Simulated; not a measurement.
# O4N4Y4, a composed functional: a self-consistent calculation at fixed positions

Program: an electronic-structure code (development build), plane waves with its own PAW datasets. The cell is a known structure type with other elements put in, at an estimated volume. It was generated, and needn't be a real material.

## Input

Lengths are in Å, energies in eV and positions fractional. Keys for the starting density, mixing and convergence are left out.

```yaml
crystal:
  lattice:
    - [5.428786, 0.0, 0.0]
    - [0.0, 5.497602, 0.0]
    - [-1.007417, 0.0, 5.582201]
  atoms:
    - { symbol: O, position: [0.0636, 0.3244, 0.3476] }
    - { symbol: O, position: [0.9364, 0.8244, 0.1524] }
    - { symbol: O, position: [0.9364, 0.6756, 0.6524] }
    - { symbol: O, position: [0.0636, 0.1756, 0.8476] }
    - { symbol: "N", position: [0.4402, 0.7546, 0.4782] }
    - { symbol: "N", position: [0.5598, 0.2546, 0.0218] }
    - { symbol: "N", position: [0.5598, 0.2454, 0.5218] }
    - { symbol: "N", position: [0.4402, 0.7454, 0.9782] }
    - { symbol: "Y", position: [0.2911, 0.0472, 0.2151] }
    - { symbol: "Y", position: [0.7089, 0.5472, 0.2849] }
    - { symbol: "Y", position: [0.7089, 0.9528, 0.7849] }
    - { symbol: "Y", position: [0.2911, 0.4528, 0.7151] }
kpoints:
  mp_grid: { grid: [4, 4, 3], shift: [0.0, 0.0, 0.5] }
magnetization:
  spin_polarized: false
scf:
  occupations: { method: methfessel_paxton, width: 0.0106 }
  lower_state_search: "off"
hamiltonian:
  pseudopotentials: { kind: paw }
  xc: { exchange: b88, correlation: pbe }
basis:
  ecutwfc: 420
```

## Result

- Free energy: -19265.0068 eV per cell, -1605.4172 eV per atom (its zero depends on the PAW datasets)
- Energy extrapolated to zero smearing: -19265.0068 eV per cell
- Valence electrons: 88
- k-points at the start of the run: 21
- Spin: not polarised

Electrons near each atom are the smooth valence density's integral over a sphere (radii in Å: O 0.95, N 1.02, Y 1.40). The spheres may overlap, only waves up to 11 Å⁻¹ are summed, and the values aren't ionic charges.

| Atom | Electrons |
|---|---|
| O 1 | 5.56 |
| O 2 | 5.56 |
| O 3 | 5.56 |
| O 4 | 5.56 |
| N 5 | 4.64 |
| N 6 | 4.64 |
| N 7 | 4.64 |
| N 8 | 4.64 |
| Y 9 | 9.24 |
| Y 10 | 9.24 |
| Y 11 | 9.24 |
| Y 12 | 9.24 |

Long-wave Fourier components of the smooth valence density, as its integral over the cell times exp(-iG·r), in electrons:

| h k l | d, Å | Re | Im |
|---|---|---|---|
| 1 0 0 | 5.343 | -4.58 | 0.00 |
| 0 1 1 | 3.917 | 10.5 | 0.00 |
| 0 1 -1 | 3.917 | 10.5 | 0.00 |
| 1 1 0 | 3.831 | -8.77 | 0.00 |
| 1 -1 0 | 3.831 | 8.77 | 0.00 |
| 1 1 -1 | 3.365 | 22.5 | 0.00 |
| 1 -1 -1 | 3.365 | 22.5 | 0.00 |
| 1 1 1 | 2.986 | -13.0 | 0.00 |
| 1 -1 1 | 2.986 | -13.0 | 0.00 |
| 0 0 2 | 2.791 | -11.2 | 0.00 |
| 0 2 0 | 2.749 | -6.72 | 0.00 |
| 1 0 -2 | 2.677 | -11.4 | 0.00 |
| 2 0 0 | 2.671 | 4.47 | 0.00 |
| 0 1 2 | 2.489 | 7.89 | 0.00 |

This state isn't known to be the ground state.
